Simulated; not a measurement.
# SiCH4Br, r2SCAN: a self-consistent calculation at fixed positions

Program: an electronic-structure code (development build), plane waves with its own PAW datasets. The system is an isolated atom, molecule or cluster in a periodic box.

## Input

Lengths are in Å, energies in eV and positions fractional. Keys for the starting density, mixing and convergence are left out.

```yaml
crystal:
  lattice:
    - [11.255647, 0.0, 0.0]
    - [0.0, 11.261605, 0.0]
    - [0.0, 0.0, 12.479825]
  atoms:
    - { symbol: Si, position: [0.482168515, 0.494611416, 0.420966682], spin: 1.0 }
    - { symbol: C, position: [0.458668362, 0.537980932, 0.570387688] }
    - { symbol: H, position: [0.558629639, 0.394493936, 0.409965047] }
    - { symbol: H, position: [0.537375359, 0.592447828, 0.37188298] }
    - { symbol: H, position: [0.391104386, 0.602907016, 0.573636425] }
    - { symbol: Br, position: [0.608895614, 0.605506064, 0.62811702] }
    - { symbol: H, position: [0.43398011, 0.454346487, 0.61599154] }
kpoints:
  mp_grid: { grid: [1, 1, 1], shift: [0.0, 0.0, 0.0] }
magnetization:
  spin_polarized: true
scf:
  occupations: { method: fermi_dirac }
hamiltonian:
  pseudopotentials: { kind: paw }
  xc: r2scan
basis:
  ecutwfc: 500
```

## Result

- Free energy: -3745.8783 eV per cell, -535.1255 eV per atom (its zero depends on the PAW datasets)
- Energy extrapolated to zero smearing: -3745.8783 eV per cell
- Valence electrons: 19
- k-points at the start of the run: 1
- Spin: collinear
- Total spin moment of the cell: about 1.0 μB

Electrons near each atom are the smooth valence density's integral over a sphere (radii in Å: Si 1.40, C 1.06, H 0.66, Br 1.40). The spheres may overlap, only waves up to 11 Å⁻¹ are summed, and the values aren't ionic charges. The spin moments are the program's own, from other spheres that don't overlap.

| Atom | Electrons | Spin moment, μB |
|---|---|---|
| Si 1 | 3.83 | 0.05 |
| C 2 | 4.22 | 0.00 |
| H 3 | 0.76 | 0.01 |
| H 4 | 0.77 | 0.01 |
| H 5 | 0.92 | 0.00 |
| Br 6 | 6.14 | 0.04 |
| H 7 | 0.82 | 0.00 |

Long-wave Fourier components of the smooth valence density, as its integral over the cell times exp(-iG·r), in electrons:

| h k l | d, Å | Re | Im |
|---|---|---|---|
| 0 0 1 | 12.480 | -14.4 | 4.55 |
| 0 1 0 | 11.262 | -15.8 | 5.12 |
| 1 0 0 | 11.256 | -15.9 | 2.48 |
| 0 1 1 | 8.361 | 8.89 | -7.00 |
| 0 1 -1 | 8.361 | 15.4 | -0.09 |
| 1 0 1 | 8.358 | 10.4 | -4.50 |
| 1 0 -1 | 8.358 | 14.0 | 1.94 |
| 1 1 0 | 7.961 | 11.5 | -5.40 |
| 1 -1 0 | 7.961 | 15.2 | 2.41 |
| 1 1 1 | 6.712 | -5.60 | 4.35 |
| 1 1 -1 | 6.712 | -12.9 | 2.37 |
| 1 -1 1 | 6.712 | -12.6 | 1.87 |
| 1 -1 -1 | 6.712 | -10.3 | -5.98 |
| 0 0 2 | 6.240 | 4.57 | -5.74 |

This state isn't known to be the ground state.
